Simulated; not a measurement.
# Y4Na4O8, r2SCAN: a self-consistent calculation at fixed positions

Program: an electronic-structure code (development build), plane waves with its own PAW datasets. The cell is a slab in vacuum. It was generated, and needn't be a real material.

## Input

Lengths are in Å, energies in eV and positions fractional. Keys for the starting density, mixing and convergence are left out.

```yaml
crystal:
  lattice:
    - [6.034797, 0.0, 0.0]
    - [0.161663, 10.660861, 0.0]
    - [0.0, 0.0, 14.349369]
  atoms:
    - { symbol: "Y", position: [0.179073, 0.736709, 0.072243] }
    - { symbol: "Y", position: [0.006073, 0.459448, 0.050031] }
    - { symbol: Na, position: [0.48054, 0.34652, 0.132354] }
    - { symbol: Na, position: [0.999615, 0.251785, 0.21473] }
    - { symbol: "Y", position: [0.829152, 0.149949, 0.03296] }
    - { symbol: "Y", position: [0.355257, 0.061018, 0.093486] }
    - { symbol: O, position: [0.461366, 0.851541, 0.125181] }
    - { symbol: O, position: [0.87611, 0.649694, 0.008202] }
    - { symbol: O, position: [0.041107, 0.7551, 0.219869] }
    - { symbol: O, position: [0.270299, 0.556776, 0.114926] }
    - { symbol: Na, position: [0.82685, 0.950659, 0.19939] }
    - { symbol: Na, position: [0.658625, 0.652091, 0.169902] }
    - { symbol: O, position: [0.137872, 0.230979, 0.072341] }
    - { symbol: O, position: [0.87504, 0.448203, 0.203265] }
    - { symbol: O, position: [0.032964, 0.958641, 0.057157] }
    - { symbol: O, position: [0.626231, 0.13378, 0.163035] }
kpoints:
  mp_grid: { grid: [3, 2, 1], shift: [0.0, 0.5, 0.0] }
magnetization:
  spin_polarized: false
scf:
  occupations: { method: fermi_dirac }
  lower_state_search: "off"
hamiltonian:
  pseudopotentials: { kind: paw }
  xc: r2scan
basis:
  ecutwfc: 500
```

## Result

- Free energy: -25950.4844 eV per cell, -1621.9053 eV per atom (its zero depends on the PAW datasets)
- Energy extrapolated to zero smearing: -25950.3188 eV per cell
- Valence electrons: 128
- k-points at the start of the run: 3
- Spin: not polarised

Electrons near each atom are the smooth valence density's integral over a sphere (radii in Å: Y 1.40, Na 1.40, O 0.95). The spheres may overlap, only waves up to 11 Å⁻¹ are summed, and the values aren't ionic charges.

| Atom | Electrons |
|---|---|
| Y 1 | 9.05 |
| Y 2 | 9.01 |
| Na 3 | 8.26 |
| Na 4 | 8.42 |
| Y 5 | 8.95 |
| Y 6 | 9.05 |
| O 7 | 5.58 |
| O 8 | 5.58 |
| O 9 | 5.42 |
| O 10 | 5.68 |
| Na 11 | 8.31 |
| Na 12 | 8.20 |
| O 13 | 5.71 |
| O 14 | 5.49 |
| O 15 | 5.60 |
| O 16 | 5.70 |

Long-wave Fourier components of the smooth valence density, as its integral over the cell times exp(-iG·r), in electrons:

| h k l | d, Å | Re | Im |
|---|---|---|---|
| 0 0 1 | 14.349 | 84.9 | -77.1 |
| 0 1 0 | 10.661 | 1.99 | -2.84 |
| 0 1 1 | 8.558 | -0.01 | -3.87 |
| 0 1 -1 | 8.558 | 3.23 | -0.84 |
| 0 0 2 | 7.175 | 7.26 | -80.5 |
| 1 0 0 | 6.034 | 23.4 | 3.96 |
| 0 1 2 | 5.952 | -1.93 | -3.51 |
| 0 1 -2 | 5.952 | 3.35 | 1.45 |
| 1 0 1 | 5.562 | 20.0 | -12.8 |
| 1 0 -1 | 5.562 | 9.12 | 5.54 |
| 0 2 0 | 5.330 | -5.82 | -9.97 |
| 1 1 0 | 5.286 | -2.00 | 1.88 |
| 1 -1 0 | 5.218 | -9.68 | 1.49 |
| 0 2 1 | 4.997 | -0.94 | -6.16 |

This state isn't known to be the ground state.
